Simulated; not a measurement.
# AuF4, a composed functional: a self-consistent calculation at fixed positions

Program: an electronic-structure code (development build), plane waves with its own PAW datasets. The system is an isolated atom, molecule or cluster in a periodic box.

## Input

Lengths are in Å, energies in eV and positions fractional. Keys for the starting density, mixing and convergence are left out.

```yaml
crystal:
  lattice:
    - [10.928464, 0.0, 0.0]
    - [0.0, 10.928464, 0.0]
    - [0.0, 0.0, 10.928464]
  atoms:
    - { symbol: Au, position: [0.5, 0.5, 0.5], spin: 1.0 }
    - { symbol: F, position: [0.678280365, 0.5, 0.5] }
    - { symbol: F, position: [0.5, 0.678280365, 0.5] }
    - { symbol: F, position: [0.321719635, 0.5, 0.5] }
    - { symbol: F, position: [0.5, 0.321719635, 0.5] }
kpoints:
  mp_grid: { grid: [1, 1, 1], shift: [0.0, 0.0, 0.0] }
magnetization:
  spin_polarized: true
scf:
  occupations: { method: fermi_dirac }
hamiltonian:
  pseudopotentials: { kind: paw }
  xc: { exchange: r2scan, correlation: pbesol }
basis:
  ecutwfc: 500
```

## Result

- Free energy: -16414.8972 eV per cell, -3282.9794 eV per atom (its zero depends on the PAW datasets)
- Energy extrapolated to zero smearing: -16414.8350 eV per cell
- Valence electrons: 47
- k-points at the start of the run: 1
- Spin: collinear
- Total spin moment of the cell: about 1.0 μB

Electrons near each atom are the smooth valence density's integral over a sphere (radii in Å: Au 1.40, F 0.96). The spheres may overlap, only waves up to 11 Å⁻¹ are summed, and the values aren't ionic charges. The spin moments are the program's own, from other spheres that don't overlap.

| Atom | Electrons | Spin moment, μB |
|---|---|---|
| Au 1 | 18.00 | 0.28 |
| F 2 | 6.63 | 0.15 |
| F 3 | 6.63 | 0.15 |
| F 4 | 6.63 | 0.15 |
| F 5 | 6.63 | 0.15 |

Long-wave Fourier components of the smooth valence density, as its integral over the cell times exp(-iG·r), in electrons:

| h k l | d, Å | Re | Im |
|---|---|---|---|
| 0 0 1 | 10.928 | -45.7 | 0.00 |
| 0 1 0 | 10.928 | -37.7 | 0.00 |
| 1 0 0 | 10.928 | -37.7 | 0.00 |
| 0 1 1 | 7.728 | 36.6 | 0.00 |
| 0 1 -1 | 7.728 | 36.6 | 0.00 |
| 1 0 1 | 7.728 | 36.6 | 0.00 |
| 1 0 -1 | 7.728 | 36.6 | 0.00 |
| 1 1 0 | 7.728 | 28.8 | 0.00 |
| 1 -1 0 | 7.728 | 28.8 | 0.00 |
| 1 1 1 | 6.310 | -28.0 | 0.00 |
| 1 1 -1 | 6.310 | -28.0 | 0.00 |
| 1 -1 1 | 6.310 | -28.0 | 0.00 |
| 1 -1 -1 | 6.310 | -28.0 | 0.00 |
| 0 0 2 | 5.464 | 42.0 | 0.00 |

This state isn't known to be the ground state.
